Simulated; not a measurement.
# Li8Zn3Si4, LDA: a self-consistent calculation at fixed positions

Program: an electronic-structure code (development build), plane waves with its own PAW datasets. The cell is a crystal's, with a point defect. It was generated, and needn't be a real material.

## Input

Lengths are in Å, energies in eV and positions fractional. Keys for the starting density, mixing and convergence are left out.

```yaml
crystal:
  lattice:
    - [4.292639, -0.00141, -0.002767]
    - [-2.14754, 3.722057, -0.002103]
    - [-0.010715, -0.01559, 16.65823]
  atoms:
    - { symbol: Li, position: [0.345002, 0.707959, 0.049057] }
    - { symbol: Li, position: [0.650976, 0.348085, 0.952851] }
    - { symbol: Zn, position: [0.054036, 0.005799, 0.384111] }
    - { symbol: Zn, position: [0.976548, 0.008939, 0.595735] }
    - { symbol: Li, position: [0.394509, 0.647589, 0.539024] }
    - { symbol: Li, position: [0.659978, 0.363083, 0.467687] }
    - { symbol: Zn, position: [0.022065, 0.001856, 0.869666] }
    - { symbol: Si, position: [0.346226, 0.659138, 0.87702] }
    - { symbol: Si, position: [0.670348, 0.389546, 0.146597] }
    - { symbol: Li, position: [0.291067, 0.667871, 0.708018] }
    - { symbol: Li, position: [0.647082, 0.326402, 0.305183] }
    - { symbol: Li, position: [0.348396, 0.636925, 0.208132] }
    - { symbol: Li, position: [0.603159, 0.290601, 0.790683] }
    - { symbol: Si, position: [0.271036, 0.746902, 0.382931] }
    - { symbol: Si, position: [0.59292, 0.243946, 0.62262] }
kpoints:
  mp_grid: { grid: [5, 5, 1], shift: [0.5, 0.0, 0.5] }
magnetization:
  spin_polarized: false
scf:
  occupations: { method: fermi_dirac }
  lower_state_search: "off"
hamiltonian:
  pseudopotentials: { kind: paw }
  xc: lda
basis:
  ecutwfc: 420
```

## Result

- Free energy: -13784.9950 eV per cell, -918.9997 eV per atom (its zero depends on the PAW datasets)
- Energy extrapolated to zero smearing: -13784.9427 eV per cell
- Valence electrons: 76
- k-points at the start of the run: 13
- Spin: not polarised

Electrons near each atom are the smooth valence density's integral over a sphere (radii in Å: Li 1.40, Zn 1.40, Si 1.40). The spheres may overlap, only waves up to 11 Å⁻¹ are summed, and the values aren't ionic charges.

| Atom | Electrons |
|---|---|
| Li 1 | 2.52 |
| Li 2 | 2.67 |
| Zn 3 | 11.75 |
| Zn 4 | 11.39 |
| Li 5 | 2.91 |
| Li 6 | 2.82 |
| Zn 7 | 11.36 |
| Si 8 | 3.31 |
| Si 9 | 2.89 |
| Li 10 | 2.63 |
| Li 11 | 2.83 |
| Li 12 | 2.71 |
| Li 13 | 2.73 |
| Si 14 | 4.08 |
| Si 15 | 3.30 |

Long-wave Fourier components of the smooth valence density, as its integral over the cell times exp(-iG·r), in electrons:

| h k l | d, Å | Re | Im |
|---|---|---|---|
| 0 0 1 | 16.658 | -11.4 | 7.33 |
| 0 0 2 | 8.329 | 4.43 | 12.2 |
| 0 0 3 | 5.553 | -1.06 | 8.91 |
| 0 0 4 | 4.165 | -26.7 | -4.72 |
| 0 1 0 | 3.721 | 17.7 | -0.65 |
| 1 -1 0 | 3.720 | 17.2 | -4.12 |
| 1 0 0 | 3.717 | 13.9 | -4.07 |
| 0 1 -1 | 3.633 | -9.75 | -5.62 |
| 0 1 1 | 3.630 | -7.72 | 7.96 |
| 1 -1 -1 | 3.630 | -4.61 | -5.01 |
| 1 -1 1 | 3.630 | -9.90 | 6.27 |
| 1 0 -1 | 3.630 | -6.26 | -5.04 |
| 1 0 1 | 3.627 | -8.71 | 5.32 |
| 0 1 -2 | 3.400 | 1.67 | -9.03 |

This state isn't known to be the ground state.
